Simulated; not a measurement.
# Fe4Sb4S4, r2SCAN: a self-consistent calculation at fixed positions

Program: an electronic-structure code (development build), plane waves with its own PAW datasets. The cell matches entry 1011042 of the Crystallography Open Database, at 1.019 times its volume per atom.

## Input

Lengths are in Å, energies in eV and positions fractional. Keys for the starting density, mixing and convergence are left out.

```yaml
crystal:
  lattice:
    - [6.058192, 0.0, 0.0]
    - [0.0, 5.967621, 0.0]
    - [2.282177, 0.0, 5.611899]
  atoms:
    - { symbol: Fe, position: [0.7, 0.015, 0.3] }
    - { symbol: Fe, position: [0.3, 0.515, 0.2] }
    - { symbol: Fe, position: [0.3, 0.985, 0.7] }
    - { symbol: Fe, position: [0.7, 0.485, 0.8] }
    - { symbol: Sb, position: [0.148, 0.13, 0.132] }
    - { symbol: Sb, position: [0.852, 0.63, 0.368] }
    - { symbol: Sb, position: [0.852, 0.87, 0.868] }
    - { symbol: Sb, position: [0.148, 0.37, 0.632] }
    - { symbol: S, position: [0.645, 0.144, 0.667] }
    - { symbol: S, position: [0.355, 0.644, 0.833] }
    - { symbol: S, position: [0.355, 0.856, 0.333] }
    - { symbol: S, position: [0.645, 0.356, 0.167] }
kpoints:
  mp_grid: { grid: [3, 3, 3], shift: [0.5, 0.0, 0.5] }
magnetization:
  spin_polarized: false
scf:
  occupations: { method: fermi_dirac, width: 0.0129 }
  lower_state_search: "off"
hamiltonian:
  pseudopotentials: { kind: paw }
  xc: r2scan
basis:
  ecutwfc: 500
```

## Result

- Free energy: -47566.2444 eV per cell, -3963.8537 eV per atom (its zero depends on the PAW datasets)
- Energy extrapolated to zero smearing: -47566.2444 eV per cell
- Valence electrons: 148
- k-points at the start of the run: 10
- Spin: not polarised

Electrons near each atom are the smooth valence density's integral over a sphere (radii in Å: Fe 1.40, Sb 1.40, S 1.32). The spheres may overlap, only waves up to 11 Å⁻¹ are summed, and the values aren't ionic charges.

| Atom | Electrons |
|---|---|
| Fe 1 | 16.28 |
| Fe 2 | 16.28 |
| Fe 3 | 16.28 |
| Fe 4 | 16.28 |
| Sb 5 | 13.18 |
| Sb 6 | 13.18 |
| Sb 7 | 13.18 |
| Sb 8 | 13.18 |
| S 9 | 5.54 |
| S 10 | 5.54 |
| S 11 | 5.54 |
| S 12 | 5.54 |

Long-wave Fourier components of the smooth valence density, as its integral over the cell times exp(-iG·r), in electrons:

| h k l | d, Å | Re | Im |
|---|---|---|---|
| 1 0 0 | 5.612 | 0.64 | 0.00 |
| 0 1 1 | 4.088 | -0.69 | 0.00 |
| 0 1 -1 | 4.088 | -0.69 | 0.00 |
| 1 1 0 | 4.088 | -11.4 | 0.00 |
| 1 -1 0 | 4.088 | 11.4 | 0.00 |
| 1 1 1 | 3.844 | 42.9 | 0.00 |
| 1 -1 1 | 3.844 | 42.9 | 0.00 |
| 1 0 2 | 3.003 | -34.1 | 0.00 |
| 0 2 0 | 2.984 | 40.5 | 0.00 |
| 1 1 -1 | 2.942 | -6.97 | 0.00 |
| 1 -1 -1 | 2.942 | -6.97 | 0.00 |
| 0 0 2 | 2.806 | -43.5 | 0.00 |
| 2 0 0 | 2.806 | -47.7 | 0.00 |
| 1 1 2 | 2.682 | -15.2 | 0.00 |

This state isn't known to be the ground state.
